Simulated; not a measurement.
# Hg5V4, r2SCAN: a self-consistent calculation at fixed positions

Program: an electronic-structure code (development build), plane waves with its own PAW datasets. The cell is a known structure type with other elements put in, at an estimated volume. It was generated, and needn't be a real material.

## Input

Lengths are in Å, energies in eV and positions fractional. Keys for the starting density, mixing and convergence are left out.

```yaml
crystal:
  lattice:
    - [0.0, 0.0, 3.66333]
    - [5.062077, -5.062077, 1.831665]
    - [5.062077, 5.062077, -1.831665]
  atoms:
    - { symbol: Hg, position: [0.328, 0.0, 0.656] }
    - { symbol: Hg, position: [0.328, 0.344, 0.0] }
    - { symbol: Hg, position: [0.672, 0.0, 0.344] }
    - { symbol: Hg, position: [0.672, 0.656, 0.0] }
    - { symbol: V, position: [0.0, 0.348, 0.348] }
    - { symbol: V, position: [0.348, 0.652, 0.348] }
    - { symbol: V, position: [0.0, 0.652, 0.652] }
    - { symbol: V, position: [0.652, 0.348, 0.652] }
    - { symbol: Hg, position: [0.0, 0.0, 0.0] }
kpoints:
  mp_grid: { grid: [5, 3, 3], shift: [0.0, 0.0, 0.0] }
magnetization:
  spin_polarized: false
scf:
  occupations: { method: fermi_dirac }
  lower_state_search: "off"
hamiltonian:
  pseudopotentials: { kind: paw }
  xc: r2scan
basis:
  ecutwfc: 500
```

## Result

- Free energy: -80802.8722 eV per cell, -8978.0969 eV per atom (its zero depends on the PAW datasets)
- Energy extrapolated to zero smearing: -80802.7207 eV per cell
- Valence electrons: 152
- k-points at the start of the run: 16
- Spin: not polarised

Electrons near each atom are the smooth valence density's integral over a sphere (radii in Å: Hg 1.40, V 1.40). The spheres may overlap, only waves up to 11 Å⁻¹ are summed, and the values aren't ionic charges.

| Atom | Electrons |
|---|---|
| Hg 1 | 18.62 |
| Hg 2 | 18.62 |
| Hg 3 | 18.62 |
| Hg 4 | 18.62 |
| V 5 | 11.73 |
| V 6 | 11.73 |
| V 7 | 11.73 |
| V 8 | 11.73 |
| Hg 9 | 18.57 |

Long-wave Fourier components of the smooth valence density, as its integral over the cell times exp(-iG·r), in electrons:

| h k l | d, Å | Re | Im |
|---|---|---|---|
| 0 0 1 | 7.159 | 6.97 | 0.00 |
| 0 1 0 | 7.159 | 6.97 | 0.00 |
| 0 1 1 | 5.062 | -5.90 | 0.00 |
| 0 1 -1 | 5.062 | -5.90 | 0.00 |
| 0 0 2 | 3.579 | 19.8 | 0.00 |
| 0 2 0 | 3.579 | 19.8 | 0.00 |
| 1 0 0 | 3.445 | -4.71 | 0.00 |
| 1 0 -1 | 3.445 | -4.71 | 0.00 |
| 1 1 0 | 3.445 | -4.71 | 0.00 |
| 1 1 -1 | 3.445 | -4.71 | 0.00 |
| 0 1 2 | 3.201 | -4.96 | 0.00 |
| 0 1 -2 | 3.201 | -4.96 | 0.00 |
| 0 2 1 | 3.201 | -4.96 | 0.00 |
| 0 2 -1 | 3.201 | -4.96 | 0.00 |

This state isn't known to be the ground state.
